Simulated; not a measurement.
# Al2LaMg2, PBE: a self-consistent calculation at fixed positions

Program: an electronic-structure code (development build), plane waves with its own PAW datasets. The cell is a known structure type with other elements put in, then strained and with its atoms displaced. It was generated, and needn't be a real material.

## Input

Lengths are in Å, energies in eV and positions fractional. Keys for the starting density, mixing and convergence are left out.

```yaml
crystal:
  lattice:
    - [0.010523, 4.294163, 0.00885]
    - [4.28262, 0.010523, 0.008984]
    - [2.135042, 2.140986, -5.466623]
  atoms:
    - { symbol: Al, position: [0.763862, 0.245537, 0.515799] }
    - { symbol: Al, position: [0.21265, 0.772615, 0.509317] }
    - { symbol: La, position: [0.924281, 0.974914, 0.024244] }
    - { symbol: Mg, position: [0.358233, 0.38425, 0.283059] }
    - { symbol: Mg, position: [0.622187, 0.605404, 0.766438] }
kpoints:
  mp_grid: { grid: [5, 5, 4], shift: [0.5, 0.5, 0.5] }
magnetization:
  spin_polarized: false
scf:
  occupations: { method: fermi_dirac, width: 0.0109 }
  lower_state_search: "off"
hamiltonian:
  pseudopotentials: { kind: paw }
  xc: pbe
basis:
  ecutwfc: 420
```

## Result

- Free energy: -11171.9932 eV per cell, -2234.3986 eV per atom (its zero depends on the PAW datasets)
- Energy extrapolated to zero smearing: -11171.9925 eV per cell
- Valence electrons: 37
- k-points at the start of the run: 50
- Spin: not polarised

Electrons near each atom are the smooth valence density's integral over a sphere (radii in Å: Al 1.40, La 1.40, Mg 1.40). The spheres may overlap, only waves up to 11 Å⁻¹ are summed, and the values aren't ionic charges.

| Atom | Electrons |
|---|---|
| Al 1 | 2.27 |
| Al 2 | 2.26 |
| La 3 | 8.26 |
| Mg 4 | 9.42 |
| Mg 5 | 9.34 |

Long-wave Fourier components of the smooth valence density, as its integral over the cell times exp(-iG·r), in electrons:

| h k l | d, Å | Re | Im |
|---|---|---|---|
| 0 0 1 | 5.476 | 3.06 | -0.76 |
| 1 0 0 | 4.003 | -5.07 | 2.13 |
| 0 1 0 | 3.994 | -6.20 | 0.53 |
| 1 0 1 | 3.992 | -6.00 | 2.98 |
| 0 1 1 | 3.983 | -3.72 | 1.24 |
| 1 1 1 | 3.040 | 16.6 | 1.04 |
| 1 -1 0 | 3.025 | 16.9 | 1.50 |
| 1 0 -1 | 2.787 | 13.0 | 4.27 |
| 0 1 -1 | 2.784 | 12.3 | 2.78 |
| 1 0 2 | 2.776 | 13.4 | -2.00 |
| 0 1 2 | 2.772 | 14.3 | -3.62 |
| 0 0 2 | 2.738 | -9.20 | 3.08 |
| 1 1 0 | 2.664 | 3.63 | 1.88 |
| 1 1 2 | 2.651 | 1.43 | 1.33 |

This state isn't known to be the ground state.
